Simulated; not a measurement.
# Hg2O2, a composed functional +U: a self-consistent calculation at fixed positions

Program: an electronic-structure code (development build), plane waves with its own PAW datasets. The cell is a known structure type with other elements put in, then strained and with its atoms displaced. It was generated, and needn't be a real material.

## Input

Lengths are in Å, energies in eV and positions fractional. Keys for the starting density, mixing and convergence are left out.

```yaml
crystal:
  lattice:
    - [3.782573, 0.08354, -0.000337]
    - [0.08354, 3.740067, -0.022066]
    - [-0.000426, -0.027882, 4.6163]
  atoms:
    - { symbol: Hg, position: [0.97871, 0.440665, 0.236063] }
    - { symbol: Hg, position: [0.494137, 0.997644, 0.786664] }
    - { symbol: O, position: [0.036855, 0.061239, 0.968626] }
    - { symbol: O, position: [0.525448, 0.553874, 0.99656] }
kpoints:
  mp_grid: { grid: [5, 5, 4], shift: [0.5, 0.5, 0.0] }
magnetization:
  spin_polarized: false
scf:
  occupations: { method: gaussian, width: 0.0276 }
  lower_state_search: "off"
hamiltonian:
  pseudopotentials: { kind: paw }
  xc: { exchange: { rpbe: 0.47, slater: 0.53 }, correlation: pbesol }
  hubbard:
    projectors: all-electron-ortho-atomic
    sites: [{ species: Hg, l: d, u_eff: 6.16 }]
basis:
  ecutwfc: 420
```

## Result

- Free energy: -28373.2150 eV per cell, -7093.3037 eV per atom (its zero depends on the PAW datasets)
- Energy extrapolated to zero smearing: -28373.2146 eV per cell
- Valence electrons: 52
- k-points at the start of the run: 51
- Spin: not polarised

Electrons near each atom are the smooth valence density's integral over a sphere (radii in Å: Hg 1.40, O 0.95). The spheres may overlap, only waves up to 11 Å⁻¹ are summed, and the values aren't ionic charges.

| Atom | Electrons |
|---|---|
| Hg 1 | 18.91 |
| Hg 2 | 19.06 |
| O 3 | 5.75 |
| O 4 | 5.65 |

Eigenvalues of the Hubbard occupation matrices (for one spin):

- Hg 1 5d: 0.97 0.99 1.00 1.00 1.00
- Hg 2 5d: 0.96 0.99 0.99 0.99 1.00

Long-wave Fourier components of the smooth valence density, as its integral over the cell times exp(-iG·r), in electrons:

| h k l | d, Å | Re | Im |
|---|---|---|---|
| 0 0 1 | 4.616 | 15.6 | 0.81 |
| 1 0 0 | 3.780 | -0.18 | 1.06 |
| 0 1 0 | 3.737 | 0.89 | -5.27 |
| 1 0 1 | 2.925 | 0.37 | -23.5 |
| 1 0 -1 | 2.924 | -4.05 | 22.9 |
| 0 1 -1 | 2.922 | 5.89 | -24.4 |
| 0 1 1 | 2.888 | -2.61 | 23.2 |
| 1 1 0 | 2.719 | -14.4 | -10.5 |
| 1 -1 0 | 2.600 | -13.7 | 3.66 |
| 1 1 -1 | 2.351 | 6.90 | -3.87 |
| 1 1 1 | 2.334 | -0.68 | -4.55 |
| 0 0 2 | 2.308 | -11.2 | 4.10 |
| 1 -1 1 | 2.274 | 6.20 | 1.96 |
| 1 -1 -1 | 2.257 | 1.59 | 0.57 |

This state isn't known to be the ground state.
